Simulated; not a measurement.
# Mg3Ce, PBE: a self-consistent calculation at fixed positions

Program: an electronic-structure code (development build), plane waves with its own PAW datasets. The cell is strained, with displaced atoms. It was generated, and needn't be a real material.

## Input

Lengths are in Å, energies in eV and positions fractional. Keys for the starting density, mixing and convergence are left out.

```yaml
crystal:
  lattice:
    - [-0.00113, 3.815977, 3.791619]
    - [3.795505, -0.004701, 3.79519]
    - [3.787528, 3.81157, 0.003277]
  atoms:
    - { symbol: Mg, position: [0.250339, 0.239901, 0.243586] }
    - { symbol: Mg, position: [0.766114, 0.746067, 0.749556] }
    - { symbol: Mg, position: [0.487485, 0.515887, 0.505785] }
    - { symbol: Ce, position: [0.021799, 0.998864, 0.962234] }
kpoints:
  mp_grid: { grid: [4, 4, 4], shift: [0.5, 0.5, 0.5] }
magnetization:
  spin_polarized: false
scf:
  occupations: { method: fermi_dirac }
  lower_state_search: "off"
hamiltonian:
  pseudopotentials: { kind: paw }
  xc: pbe
basis:
  ecutwfc: 420
```

## Result

- Free energy: -12347.0336 eV per cell, -3086.7584 eV per atom (its zero depends on the PAW datasets)
- Energy extrapolated to zero smearing: -12346.8762 eV per cell
- Valence electrons: 42
- k-points at the start of the run: 32
- Spin: not polarised

Electrons near each atom are the smooth valence density's integral over a sphere (radii in Å: Mg 1.40, Ce 1.40). The spheres may overlap, only waves up to 11 Å⁻¹ are summed, and the values aren't ionic charges.

| Atom | Electrons |
|---|---|
| Mg 1 | 8.89 |
| Mg 2 | 8.89 |
| Mg 3 | 8.80 |
| Ce 4 | 9.34 |

Long-wave Fourier components of the smooth valence density, as its integral over the cell times exp(-iG·r), in electrons:

| h k l | d, Å | Re | Im |
|---|---|---|---|
| 0 1 0 | 4.394 | -0.54 | 0.89 |
| 1 0 0 | 4.388 | -0.13 | -1.71 |
| 1 1 1 | 4.387 | -2.39 | 1.25 |
| 0 0 1 | 4.382 | -0.81 | 2.05 |
| 1 0 1 | 3.816 | -1.50 | 1.45 |
| 0 1 1 | 3.792 | -1.76 | -0.55 |
| 1 1 0 | 3.792 | -1.55 | -0.87 |
| 1 -1 0 | 2.693 | 23.6 | -0.62 |
| 0 1 -1 | 2.690 | 23.7 | -0.96 |
| 2 1 1 | 2.690 | 23.7 | -0.47 |
| 1 1 2 | 2.687 | 23.4 | 1.07 |
| 1 2 1 | 2.684 | 23.6 | 0.14 |
| 1 0 -1 | 2.679 | 23.4 | -1.54 |
| 1 -1 1 | 2.300 | -2.93 | -0.67 |

This state isn't known to be the ground state.
